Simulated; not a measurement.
# Te10Hf2, a composed functional: a self-consistent calculation at fixed positions

Program: an electronic-structure code (development build), plane waves with its own PAW datasets. The cell matches entry 1527386 of the Crystallography Open Database, at 0.979 times its volume per atom.

## Input

Lengths are in Å, energies in eV and positions fractional. Keys for the starting density, mixing and convergence are left out.

```yaml
crystal:
  lattice:
    - [1.97294142, 7.19418942, 0.0]
    - [1.97294142, -7.19418942, 0.0]
    - [0.0, 0.0, -13.63182731]
  atoms:
    - { symbol: Te, position: [0.6635, 0.3365, 0.75] }
    - { symbol: Te, position: [0.3365, 0.6635, 0.25] }
    - { symbol: Te, position: [0.2099, 0.7901, 0.5647] }
    - { symbol: Te, position: [0.7901, 0.2099, 0.0647] }
    - { symbol: Te, position: [0.7901, 0.2099, 0.4353] }
    - { symbol: Te, position: [0.2099, 0.7901, 0.9353] }
    - { symbol: Hf, position: [0.3143, 0.6857, 0.75] }
    - { symbol: Hf, position: [0.6857, 0.3143, 0.25] }
    - { symbol: Te, position: [0.9299, 0.0701, 0.8506] }
    - { symbol: Te, position: [0.0701, 0.9299, 0.3506] }
    - { symbol: Te, position: [0.0701, 0.9299, 0.1494] }
    - { symbol: Te, position: [0.9299, 0.0701, 0.6494] }
kpoints:
  mp_grid: { grid: [5, 5, 2], shift: [0.0, 0.0, 0.0] }
magnetization:
  spin_polarized: false
scf:
  occupations: { method: fermi_dirac }
  lower_state_search: "off"
hamiltonian:
  pseudopotentials: { kind: paw }
  xc: { exchange: { b88: 0.29, rpbe: 0.71 }, correlation: lyp }
basis:
  ecutwfc: 420
```

## Result

- Free energy: -101344.9473 eV per cell, -8445.4123 eV per atom (its zero depends on the PAW datasets)
- Energy extrapolated to zero smearing: -101344.9235 eV per cell
- Valence electrons: 212
- k-points at the start of the run: 18
- Spin: not polarised

Electrons near each atom are the smooth valence density's integral over a sphere (radii in Å: Te 1.40, Hf 1.40). The spheres may overlap, only waves up to 11 Å⁻¹ are summed, and the values aren't ionic charges.

| Atom | Electrons |
|---|---|
| Te 1 | 14.17 |
| Te 2 | 14.17 |
| Te 3 | 14.11 |
| Te 4 | 14.11 |
| Te 5 | 14.11 |
| Te 6 | 14.11 |
| Hf 7 | 24.00 |
| Hf 8 | 24.00 |
| Te 9 | 14.18 |
| Te 10 | 14.18 |
| Te 11 | 14.18 |
| Te 12 | 14.18 |

Long-wave Fourier components of the smooth valence density, as its integral over the cell times exp(-iG·r), in electrons:

| h k l | d, Å | Re | Im |
|---|---|---|---|
| 1 -1 0 | 7.194 | -59.9 | 0.00 |
| 0 0 2 | 6.816 | -54.0 | 0.00 |
| 1 -1 1 | 6.362 | -33.1 | 0.00 |
| 1 -1 -1 | 6.362 | 33.1 | 0.00 |
| 1 -1 2 | 4.948 | 1.67 | 0.00 |
| 1 -1 -2 | 4.948 | 1.67 | 0.00 |
| 1 -1 3 | 3.842 | 18.0 | 0.00 |
| 1 -1 -3 | 3.842 | -18.0 | 0.00 |
| 0 1 0 | 3.805 | 24.4 | 0.00 |
| 1 0 0 | 3.805 | 24.4 | 0.00 |
| 0 1 1 | 3.665 | -18.7 | 0.00 |
| 0 1 -1 | 3.665 | 18.7 | 0.00 |
| 1 0 1 | 3.665 | 18.7 | 0.00 |
| 1 0 -1 | 3.665 | -18.7 | 0.00 |

This state isn't known to be the ground state.
